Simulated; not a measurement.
# Zn3Ti, PBE +U: a self-consistent calculation at fixed positions

Program: an electronic-structure code (development build), plane waves with its own PAW datasets. The cell is strained, with displaced atoms. It was generated, and needn't be a real material.

## Input

Lengths are in Å, energies in eV and positions fractional. Keys for the starting density, mixing and convergence are left out.

```yaml
crystal:
  lattice:
    - [3.941081, 0.035613, -0.003871]
    - [0.035613, 4.012068, -0.027132]
    - [-0.003871, -0.027132, 3.911403]
  atoms:
    - { symbol: Zn, position: [0.990881, 0.518069, 0.499267] }
    - { symbol: Zn, position: [0.494319, 0.002526, 0.502372] }
    - { symbol: Zn, position: [0.501142, 0.502077, 0.01784] }
    - { symbol: Ti, position: [0.017975, 0.991383, 0.99243], spin: 1.0 }
kpoints:
  mp_grid: { grid: [5, 5, 5], shift: [0.0, 0.0, 0.5] }
magnetization:
  spin_polarized: true
  magnetic_field: 15.25
scf:
  occupations: { method: methfessel_paxton, width: 0.0188 }
hamiltonian:
  pseudopotentials: { kind: paw }
  xc: pbe
  hubbard:
    projectors: all-electron-ortho-atomic
    sites: [{ species: Ti, l: d, u: 2.85, j: 0.85 }]
basis:
  ecutwfc: 420
```

## Result

- Free energy: -12455.4678 eV per cell, -3113.8670 eV per atom (its zero depends on the PAW datasets)
- Energy extrapolated to zero smearing: -12455.4678 eV per cell
- Valence electrons: 48
- k-points at the start of the run: 63
- Spin: collinear
- Total spin moment of the cell: about 1.8 μB

Electrons near each atom are the smooth valence density's integral over a sphere (radii in Å: Zn 1.40, Ti 1.40). The spheres may overlap, only waves up to 11 Å⁻¹ are summed, and the values aren't ionic charges. The spin moments are the program's own, from other spheres that don't overlap.

| Atom | Electrons | Spin moment, μB |
|---|---|---|
| Zn 1 | 11.33 | 0.04 |
| Zn 2 | 11.34 | 0.04 |
| Zn 3 | 11.34 | 0.03 |
| Ti 4 | 10.81 | 1.24 |

Eigenvalues of the Hubbard occupation matrices (spin up; spin down):

- Ti 4 3d: 0.27 0.28 0.66 0.67 0.69; 0.11 0.12 0.14 0.20 0.26

Long-wave Fourier components of the smooth valence density, as its integral over the cell times exp(-iG·r), in electrons:

| h k l | d, Å | Re | Im |
|---|---|---|---|
| 0 1 0 | 4.011 | -0.74 | 1.56 |
| 1 0 0 | 3.941 | -0.88 | -0.73 |
| 0 0 1 | 3.911 | -0.89 | -0.55 |
| 1 1 0 | 2.837 | -1.24 | -0.27 |
| 0 1 -1 | 2.820 | -1.27 | -1.71 |
| 1 -1 0 | 2.786 | -1.23 | -2.90 |
| 0 1 1 | 2.781 | -1.29 | 1.08 |
| 1 0 -1 | 2.778 | -1.31 | -1.96 |
| 1 0 1 | 2.773 | -1.22 | 0.18 |
| 1 1 -1 | 2.308 | 26.9 | -0.14 |
| 1 1 1 | 2.284 | 26.7 | -1.32 |
| 1 -1 1 | 2.278 | 26.5 | 0.08 |
| 1 -1 -1 | 2.260 | 26.2 | 1.26 |
| 0 2 0 | 2.006 | 23.7 | -1.28 |

This state isn't known to be the ground state.
